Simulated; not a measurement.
# As4Sc4, a composed functional: a self-consistent calculation at fixed positions

Program: an electronic-structure code (development build), plane waves with its own PAW datasets. The cell is a known structure type with other elements put in, at an estimated volume. It was generated, and needn't be a real material.

## Input

Lengths are in Å, energies in eV and positions fractional. Keys for the starting density, mixing and convergence are left out.

```yaml
crystal:
  lattice:
    - [1.942887, 3.365176, 0.0]
    - [-1.942887, 3.365176, 0.0]
    - [0.0, 0.0, 13.094524]
  atoms:
    - { symbol: As, position: [0.0, 0.0, 0.0] }
    - { symbol: As, position: [0.0, 0.0, 0.5] }
    - { symbol: As, position: [0.3333, 0.3334, 0.75] }
    - { symbol: As, position: [0.6666, 0.6667, 0.25] }
    - { symbol: Sc, position: [0.3333, 0.3334, 0.125] }
    - { symbol: Sc, position: [0.6666, 0.6667, 0.625] }
    - { symbol: Sc, position: [0.3333, 0.3334, 0.375] }
    - { symbol: Sc, position: [0.6667, 0.6667, 0.875] }
kpoints:
  mp_grid: { grid: [5, 5, 2], shift: [0.0, 0.0, 0.0] }
magnetization:
  spin_polarized: false
scf:
  occupations: { method: fermi_dirac }
  lower_state_search: "off"
hamiltonian:
  pseudopotentials: { kind: paw }
  xc: { exchange: { b88: 0.35, pbe: 0.65 }, correlation: pbe }
basis:
  ecutwfc: 420
```

## Result

- Free energy: -28000.5822 eV per cell, -3500.0728 eV per atom (its zero depends on the PAW datasets)
- Energy extrapolated to zero smearing: -28000.5545 eV per cell
- Valence electrons: 104
- k-points at the start of the run: 26
- Spin: not polarised

Electrons near each atom are the smooth valence density's integral over a sphere (radii in Å: As 1.40, Sc 1.40). The spheres may overlap, only waves up to 11 Å⁻¹ are summed, and the values aren't ionic charges.

| Atom | Electrons |
|---|---|
| As 1 | 14.24 |
| As 2 | 14.24 |
| As 3 | 14.23 |
| As 4 | 14.23 |
| Sc 5 | 9.51 |
| Sc 6 | 9.51 |
| Sc 7 | 9.51 |
| Sc 8 | 9.51 |

Long-wave Fourier components of the smooth valence density, as the integral over the cell of the density times exp(-iG·r), in electrons:

| h k l | d, Å | Re | Im |
|---|---|---|---|
| 0 0 2 | 6.547 | -0.02 | 0.00 |
| 0 1 0 | 3.365 | -2.92 | 0.01 |
| 1 0 0 | 3.365 | -2.92 | -0.01 |
| 1 1 0 | 3.365 | -2.91 | 0.00 |
| 0 0 4 | 3.274 | 16.0 | 0.00 |
| 0 1 1 | 3.259 | 2.00 | 0.00 |
| 0 1 -1 | 3.259 | -2.00 | 0.00 |
| 1 0 1 | 3.259 | 2.00 | 0.00 |
| 1 0 -1 | 3.259 | -1.99 | 0.00 |
| 1 1 1 | 3.259 | -2.00 | 0.00 |
| 1 1 -1 | 3.259 | 2.00 | 0.00 |
| 0 1 2 | 2.993 | 30.3 | 0.00 |
| 0 1 -2 | 2.993 | 30.3 | 0.00 |
| 1 0 2 | 2.993 | 30.3 | 0.01 |

This state isn't known to be the ground state.
